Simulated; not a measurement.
# K2Br2O2, r2SCAN with spin-orbit coupling: a self-consistent calculation at fixed positions

Program: an electronic-structure code (development build), plane waves with its own PAW datasets. The cell is a known structure type with other elements put in, at an estimated volume. It was generated, and needn't be a real material.

## Input

Lengths are in Å, energies in eV and positions fractional. Keys for the starting density, mixing and convergence are left out.

```yaml
crystal:
  lattice:
    - [4.216886, 0.0, 0.0]
    - [0.0, 4.216886, 0.0]
    - [0.0, 0.0, 8.094896]
  atoms:
    - { symbol: K, position: [0.0, 0.5, 0.1789] }
    - { symbol: K, position: [0.5, 0.0, 0.8211] }
    - { symbol: Br, position: [0.0, 0.5, 0.6183] }
    - { symbol: Br, position: [0.5, 0.0, 0.3817] }
    - { symbol: O, position: [0.0, 0.0, 0.0] }
    - { symbol: O, position: [0.5, 0.5, 0.0] }
kpoints:
  mp_grid: { grid: [4, 4, 3], shift: [0.0, 0.0, 0.0] }
magnetization:
  noncollinear: true
  spin_orbit: true
scf:
  occupations: { method: gaussian, width: 0.0281 }
hamiltonian:
  pseudopotentials: { kind: paw_fr }
  xc: r2scan
basis:
  ecutwfc: 500
```

## Result

- Free energy: -9795.1786 eV per cell, -1632.5298 eV per atom (its zero depends on the PAW datasets)
- Energy extrapolated to zero smearing: -9795.1731 eV per cell
- Valence electrons: 44
- k-points at the start of the run: 12
- Spin: spinor wavefunctions, with every site's spin moment under 0.01 μB

Electrons near each atom are the smooth valence density's integral over a sphere (radii in Å: K 1.40, Br 1.40, O 0.95). The spheres may overlap, only waves up to 11 Å⁻¹ are summed, and the values aren't ionic charges.

| Atom | Electrons |
|---|---|
| K 1 | 7.91 |
| K 2 | 7.91 |
| Br 3 | 5.86 |
| Br 4 | 5.86 |
| O 5 | 5.28 |
| O 6 | 5.28 |

Long-wave Fourier components of the smooth valence density, as its integral over the cell times exp(-iG·r), in electrons:

| h k l | d, Å | Re | Im |
|---|---|---|---|
| 0 0 1 | 8.095 | 9.51 | 0.00 |
| 0 0 2 | 4.047 | 3.02 | 0.00 |
| 0 1 1 | 3.740 | 0.00 | 5.51 |
| 0 1 -1 | 3.740 | 0.00 | -5.51 |
| 1 0 1 | 3.740 | 0.00 | -5.51 |
| 1 0 -1 | 3.740 | 0.00 | 5.51 |
| 1 1 0 | 2.982 | -6.86 | 0.00 |
| 1 -1 0 | 2.982 | -6.86 | 0.00 |
| 0 1 2 | 2.920 | 0.00 | 13.0 |
| 0 1 -2 | 2.920 | 0.00 | -13.0 |
| 1 0 2 | 2.920 | 0.00 | -13.0 |
| 1 0 -2 | 2.920 | 0.00 | 13.0 |
| 1 1 1 | 2.798 | 7.84 | 0.00 |
| 1 1 -1 | 2.798 | 7.84 | 0.00 |

A later search on this cell and these settings reached a state 313 meV per atom lower, so the state above isn't the ground state.
